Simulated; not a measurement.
# SnS4Ag2Hg, a composed functional: a self-consistent calculation at fixed positions

Program: an electronic-structure code (development build), plane waves with its own PAW datasets. The cell is a known structure type with other elements put in, at an estimated volume. It was generated, and needn't be a real material.

## Input

Lengths are in Å, energies in eV and positions fractional. Keys for the starting density, mixing and convergence are left out.

```yaml
crystal:
  lattice:
    - [0.0, 5.83722, 0.0]
    - [5.83722, 0.0, 0.0]
    - [2.91861, 2.91861, -5.717196]
  atoms:
    - { symbol: Sn, position: [0.5, 0.5, 0.0] }
    - { symbol: S, position: [0.3973, 0.3973, 0.7236] }
    - { symbol: S, position: [0.6027, 0.1209, 0.2764] }
    - { symbol: S, position: [0.8791, 0.8791, 0.7236] }
    - { symbol: S, position: [0.1209, 0.6027, 0.2764] }
    - { symbol: Ag, position: [0.75, 0.25, 0.5] }
    - { symbol: Ag, position: [0.25, 0.75, 0.5] }
    - { symbol: Hg, position: [0.0, 0.0, 0.0] }
kpoints:
  mp_grid: { grid: [2, 2, 2], shift: [0, 0, 0] }
magnetization:
  spin_polarized: false
scf:
  occupations: { method: gaussian, width: 0.2469 }
hamiltonian:
  pseudopotentials: { kind: paw }
  xc:
    exchange: pbe
    correlation: pbe
    exx: [{ coeff: 0.305, omega: 0.486 }, { coeff: 0.044 }]
basis:
  ecutwfc: 420
```

## Result

The hybrid ran on the mesh above. Its free energy and density were then corrected to a 4×4×3 mesh, by adding the change that a PBE run showed between the two meshes.

- Free energy: -38646.7603 eV per cell, -4830.8450 eV per atom (its zero depends on the PAW datasets)
- Valence electrons: 96
- k-points at the start of the run: 4
- Spin: not polarised

Electrons near each atom are the smooth valence density's integral over a sphere (radii in Å: Sn 1.40, S 1.32, Ag 1.40, Hg 1.40). The spheres may overlap, only waves up to 11 Å⁻¹ are summed, and the values aren't ionic charges.

| Atom | Electrons |
|---|---|
| Sn 1 | 12.11 |
| S 2 | 5.36 |
| S 3 | 5.36 |
| S 4 | 5.36 |
| S 5 | 5.36 |
| Ag 6 | 18.28 |
| Ag 7 | 18.28 |
| Hg 8 | 18.47 |

Long-wave Fourier components of the smooth valence density, as its integral over the cell times exp(-iG·r), in electrons:

| h k l | d, Å | Re | Im |
|---|---|---|---|
| 0 0 1 | 5.717 | -7.89 | 0.00 |
| 0 1 0 | 5.199 | 4.95 | 0.00 |
| 0 1 1 | 5.199 | 4.95 | 0.00 |
| 1 0 0 | 5.199 | 4.95 | 0.00 |
| 1 0 1 | 5.199 | 4.95 | 0.00 |
| 1 1 1 | 4.128 | -5.01 | 0.00 |
| 1 -1 0 | 4.128 | -5.01 | 0.00 |
| 1 1 0 | 3.346 | 49.5 | 12.2 |
| 1 1 2 | 3.346 | 49.5 | -12.2 |
| 1 -1 1 | 3.346 | 49.5 | 12.2 |
| 1 -1 -1 | 3.346 | 49.5 | -12.2 |
| 0 1 2 | 3.191 | 5.29 | 0.00 |
| 0 1 -1 | 3.191 | 5.29 | 0.00 |
| 1 0 2 | 3.191 | 5.29 | 0.00 |

This state isn't known to be the ground state.
